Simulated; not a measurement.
# KLaO2, r2SCAN: a self-consistent calculation at fixed positions

Program: an electronic-structure code (development build), plane waves with its own PAW datasets. The cell is strained, with displaced atoms. It was generated, and needn't be a real material.

## Input

Lengths are in Å, energies in eV and positions fractional. Keys for the starting density, mixing and convergence are left out.

```yaml
crystal:
  lattice:
    - [3.568969, -0.027355, -0.050524]
    - [-1.808175, 3.201463, 0.056266]
    - [-1.877544, 1.136616, 6.195662]
  atoms:
    - { symbol: K, position: [0.947944, 0.976942, 0.99518] }
    - { symbol: La, position: [0.510046, 0.467921, 0.49082] }
    - { symbol: O, position: [0.21085, 0.783456, 0.712418] }
    - { symbol: O, position: [0.732828, 0.252369, 0.271133] }
kpoints:
  mp_grid: { grid: [6, 6, 3], shift: [0.5, 0.5, 0.5] }
magnetization:
  spin_polarized: false
scf:
  occupations: { method: fermi_dirac }
  lower_state_search: "off"
hamiltonian:
  pseudopotentials: { kind: paw }
  xc: r2scan
basis:
  ecutwfc: 500
```

## Result

- Free energy: -8950.1986 eV per cell, -2237.5496 eV per atom (its zero depends on the PAW datasets)
- Energy extrapolated to zero smearing: -8950.1986 eV per cell
- Valence electrons: 32
- k-points at the start of the run: 54
- Spin: not polarised

Electrons near each atom are the smooth valence density's integral over a sphere (radii in Å: K 1.40, La 1.40, O 0.95). The spheres may overlap, only waves up to 11 Å⁻¹ are summed, and the values aren't ionic charges.

| Atom | Electrons |
|---|---|
| K 1 | 7.93 |
| La 2 | 8.31 |
| O 3 | 5.67 |
| O 4 | 5.68 |

Long-wave Fourier components of the smooth valence density, as the integral over the cell of the density times exp(-iG·r), in electrons:

| h k l | d, Å | Re | Im |
|---|---|---|---|
| 0 0 1 | 6.157 | -2.81 | -0.35 |
| 0 1 0 | 3.131 | 1.90 | -0.22 |
| 1 -1 -1 | 3.106 | 1.28 | 2.19 |
| 0 0 2 | 3.079 | 0.69 | -0.10 |
| 1 0 0 | 3.044 | 1.38 | 2.03 |
| 0 1 1 | 3.031 | -0.24 | 2.52 |
| 1 0 -1 | 2.947 | -0.31 | -0.15 |
| 1 -1 0 | 2.937 | 0.08 | -2.69 |
| 1 -1 -2 | 2.634 | 15.5 | 0.90 |
| 0 1 -1 | 2.600 | 15.3 | -0.38 |
| 1 0 1 | 2.553 | 14.7 | 3.28 |
| 0 1 2 | 2.437 | 3.52 | -0.04 |
| 1 0 -2 | 2.389 | 3.55 | 1.65 |
| 1 -1 1 | 2.350 | 3.80 | 2.18 |

This state isn't known to be the ground state.
